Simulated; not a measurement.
# In2Li2O4, a composed functional: a self-consistent calculation at fixed positions

Program: an electronic-structure code (development build), plane waves with its own PAW datasets. The cell is strained, with displaced atoms. It was generated, and needn't be a real material.

## Input

Lengths are in Å, energies in eV and positions fractional. Keys for the starting density, mixing and convergence are left out.

```yaml
crystal:
  lattice:
    - [-0.000462, 4.408117, 0.004064]
    - [4.399074, -0.000462, 0.000252]
    - [2.199036, 2.199489, -4.667661]
  atoms:
    - { symbol: In, position: [0.028942, 0.013815, 0.968665] }
    - { symbol: In, position: [0.736942, 0.264243, 0.491753] }
    - { symbol: Li, position: [0.500848, 0.504699, 0.976958] }
    - { symbol: Li, position: [0.300064, 0.683658, 0.48728] }
    - { symbol: O, position: [0.273387, 0.305449, 0.481384] }
    - { symbol: O, position: [0.978483, 0.466707, 0.008964] }
    - { symbol: O, position: [0.503745, 0.977393, 0.989904] }
    - { symbol: O, position: [0.779794, 0.743767, 0.440323] }
kpoints:
  mp_grid: { grid: [3, 3, 2], shift: [0, 0, 0] }
magnetization:
  spin_polarized: false
scf:
  occupations: { method: fermi_dirac }
hamiltonian:
  pseudopotentials: { kind: paw }
  xc:
    exchange: pbe
    correlation: pbe
    exx: { coeff: 0.389, omega: 0.151 }
basis:
  ecutwfc: 420
```

## Result

The hybrid ran on the mesh above. Its free energy and density were then corrected to a 5×5×4 mesh, by adding the change that a PBE run showed between the two meshes.

- Free energy: -13888.8002 eV per cell, -1736.1000 eV per atom (its zero depends on the PAW datasets)
- Valence electrons: 56
- k-points at the start of the run: 10
- Spin: not polarised

Electrons near each atom are the smooth valence density's integral over a sphere (radii in Å: In 1.40, Li 1.40, O 0.95). The spheres may overlap, only waves up to 11 Å⁻¹ are summed, and the values aren't ionic charges.

| Atom | Electrons |
|---|---|
| In 1 | 11.53 |
| In 2 | 11.59 |
| Li 3 | 2.92 |
| Li 4 | 3.89 |
| O 5 | 5.75 |
| O 6 | 5.71 |
| O 7 | 5.69 |
| O 8 | 5.74 |

Long-wave Fourier components of the smooth valence density, as the integral over the cell of the density times exp(-iG·r), in electrons:

| h k l | d, Å | Re | Im |
|---|---|---|---|
| 0 0 1 | 4.670 | 0.20 | -1.08 |
| 1 0 0 | 3.989 | 5.55 | 6.19 |
| 1 0 1 | 3.984 | 9.83 | -6.78 |
| 0 1 0 | 3.980 | 3.26 | -7.87 |
| 0 1 1 | 3.979 | 11.6 | 8.53 |
| 1 -1 0 | 3.114 | 0.45 | 0.28 |
| 1 1 1 | 3.114 | -0.16 | -3.95 |
| 1 -1 -1 | 2.592 | 0.23 | 0.38 |
| 1 1 0 | 2.592 | 0.80 | -0.98 |
| 1 -1 1 | 2.589 | -0.02 | 0.41 |
| 1 1 2 | 2.589 | 1.22 | -0.85 |
| 1 0 -1 | 2.545 | 4.05 | -5.43 |
| 0 1 -1 | 2.541 | 6.57 | 2.28 |
| 0 1 2 | 2.541 | 0.11 | -3.94 |

This state isn't known to be the ground state.
